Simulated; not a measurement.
# La2Fe2Sb2Zn2, r2SCAN: a self-consistent calculation at fixed positions

Program: an electronic-structure code (development build), plane waves with its own PAW datasets. The cell is a known structure type with other elements put in, at an estimated volume. It was generated, and needn't be a real material.

## Input

Lengths are in Å, energies in eV and positions fractional. Keys for the starting density, mixing and convergence are left out.

```yaml
crystal:
  lattice:
    - [4.247844, 0.0, 0.0]
    - [0.0, 4.247844, 0.0]
    - [0.0, 0.0, 9.201225]
  atoms:
    - { symbol: La, position: [0.25, 0.25, 0.14154] }
    - { symbol: La, position: [0.75, 0.75, 0.85846] }
    - { symbol: Fe, position: [0.75, 0.25, 0.5] }
    - { symbol: Fe, position: [0.25, 0.75, 0.5] }
    - { symbol: Sb, position: [0.25, 0.25, 0.6512] }
    - { symbol: Sb, position: [0.75, 0.75, 0.3488] }
    - { symbol: Zn, position: [0.75, 0.25, 0.0] }
    - { symbol: Zn, position: [0.25, 0.75, 0.0] }
kpoints:
  mp_grid: { grid: [4, 4, 2], shift: [0.5, 0.5, 0.0] }
magnetization:
  spin_polarized: false
scf:
  occupations: { method: fermi_dirac, width: 0.0346 }
  lower_state_search: "off"
hamiltonian:
  pseudopotentials: { kind: paw }
  xc: r2scan
basis:
  ecutwfc: 500
```

## Result

- Free energy: -41144.2342 eV per cell, -5143.0293 eV per atom (its zero depends on the PAW datasets)
- Energy extrapolated to zero smearing: -41144.2075 eV per cell
- Valence electrons: 108
- k-points at the start of the run: 6
- Spin: not polarised

Electrons near each atom are the smooth valence density's integral over a sphere (radii in Å: La 1.40, Fe 1.40, Sb 1.40, Zn 1.40). The spheres may overlap, only waves up to 11 Å⁻¹ are summed, and the values aren't ionic charges.

| Atom | Electrons |
|---|---|
| La 1 | 8.64 |
| La 2 | 8.64 |
| Fe 3 | 15.70 |
| Fe 4 | 15.70 |
| Sb 5 | 13.31 |
| Sb 6 | 13.31 |
| Zn 7 | 12.02 |
| Zn 8 | 12.02 |

Long-wave Fourier components of the smooth valence density, as its integral over the cell times exp(-iG·r), in electrons:

| h k l | d, Å | Re | Im |
|---|---|---|---|
| 0 0 1 | 9.201 | -11.9 | 0.00 |
| 0 0 2 | 4.601 | 37.6 | 0.00 |
| 0 1 1 | 3.857 | 8.41 | 0.00 |
| 0 1 -1 | 3.857 | -8.41 | 0.00 |
| 1 0 1 | 3.857 | 8.41 | 0.00 |
| 1 0 -1 | 3.857 | -8.41 | 0.00 |
| 0 1 2 | 3.121 | -25.6 | 0.00 |
| 0 1 -2 | 3.121 | 25.6 | 0.00 |
| 1 0 2 | 3.121 | -25.6 | 0.00 |
| 1 0 -2 | 3.121 | 25.6 | 0.00 |
| 0 0 3 | 3.067 | 3.94 | 0.00 |
| 1 1 0 | 3.004 | 14.0 | 0.00 |
| 1 -1 0 | 3.004 | -14.0 | 0.00 |
| 1 1 1 | 2.855 | -0.59 | 0.00 |

This state isn't known to be the ground state.
